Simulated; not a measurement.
# Fe2Br2O2, HSE06: a self-consistent calculation at fixed positions

Program: an electronic-structure code (development build), plane waves with its own PAW datasets. The cell is a known structure type with other elements put in, then strained and with its atoms displaced. It was generated, and needn't be a real material.

## Input

Lengths are in Å, energies in eV and positions fractional. Keys for the starting density, mixing and convergence are left out.

```yaml
crystal:
  lattice:
    - [3.920415, -0.048722, 0.010692]
    - [-0.102045, 8.341987, 0.042868]
    - [0.00934, 0.017879, 3.456874]
  atoms:
    - { symbol: Fe, position: [0.239237, 0.103385, 0.780924], spin: 4.0 }
    - { symbol: Fe, position: [0.748877, 0.890993, 0.27632], spin: -4.0 }
    - { symbol: Br, position: [0.240318, 0.332718, 0.256679] }
    - { symbol: Br, position: [0.748929, 0.66989, 0.756917] }
    - { symbol: O, position: [0.259025, 0.975107, 0.208873] }
    - { symbol: O, position: [0.772472, 0.04095, 0.74157] }
kpoints:
  mp_grid: { grid: [5, 2, 5], shift: [0, 0, 0] }
magnetization:
  spin_polarized: true
scf:
  occupations: { method: methfessel_paxton, width: 0.1933 }
hamiltonian:
  pseudopotentials: { kind: paw }
  xc: hse06
basis:
  ecutwfc: 420
```

## Result

- Free energy: -15664.6338 eV per cell, -2610.7723 eV per atom (its zero depends on the PAW datasets)
- Energy extrapolated to zero smearing: -15664.6338 eV per cell
- Valence electrons: 58
- k-points at the start of the run: 26
- Spin: collinear
- Total spin moment of the cell: about 0.0 μB

Electrons near each atom are the smooth valence density's integral over a sphere (radii in Å: Fe 1.40, Br 1.40, O 0.95). The spheres may overlap, only waves up to 11 Å⁻¹ are summed, and the values aren't ionic charges. The spin moments are the program's own, from other spheres that don't overlap.

| Atom | Electrons | Spin moment, μB |
|---|---|---|
| Fe 1 | 15.68 | 3.78 |
| Fe 2 | 15.17 | -3.98 |
| Br 3 | 6.12 | 0.17 |
| Br 4 | 6.12 | -0.18 |
| O 5 | 5.77 | 0.03 |
| O 6 | 5.74 | -0.03 |

Long-wave Fourier components of the smooth valence density, as its integral over the cell times exp(-iG·r), in electrons:

| h k l | d, Å | Re | Im |
|---|---|---|---|
| 0 1 0 | 8.340 | 28.8 | -0.16 |
| 0 2 0 | 4.170 | 10.8 | -0.64 |
| 1 0 0 | 3.920 | 1.44 | -0.02 |
| 1 -1 0 | 3.582 | 20.4 | 0.68 |
| 1 1 0 | 3.514 | -18.3 | -1.30 |
| 0 0 1 | 3.457 | 1.35 | 0.09 |
| 0 1 1 | 3.205 | 11.5 | -1.72 |
| 0 1 -1 | 3.182 | -8.97 | -2.36 |
| 1 -2 0 | 2.892 | 13.7 | -0.20 |
| 1 2 0 | 2.821 | -12.8 | -2.23 |
| 0 3 0 | 2.780 | 2.93 | -1.66 |
| 0 2 1 | 2.675 | 28.0 | -2.91 |
| 0 2 -1 | 2.648 | -25.7 | -3.70 |
| 1 0 1 | 2.600 | 8.01 | -3.36 |

This state isn't known to be the ground state. A hybrid can settle in a wrong state on a partly filled d or f shell, so these values are doubtful.
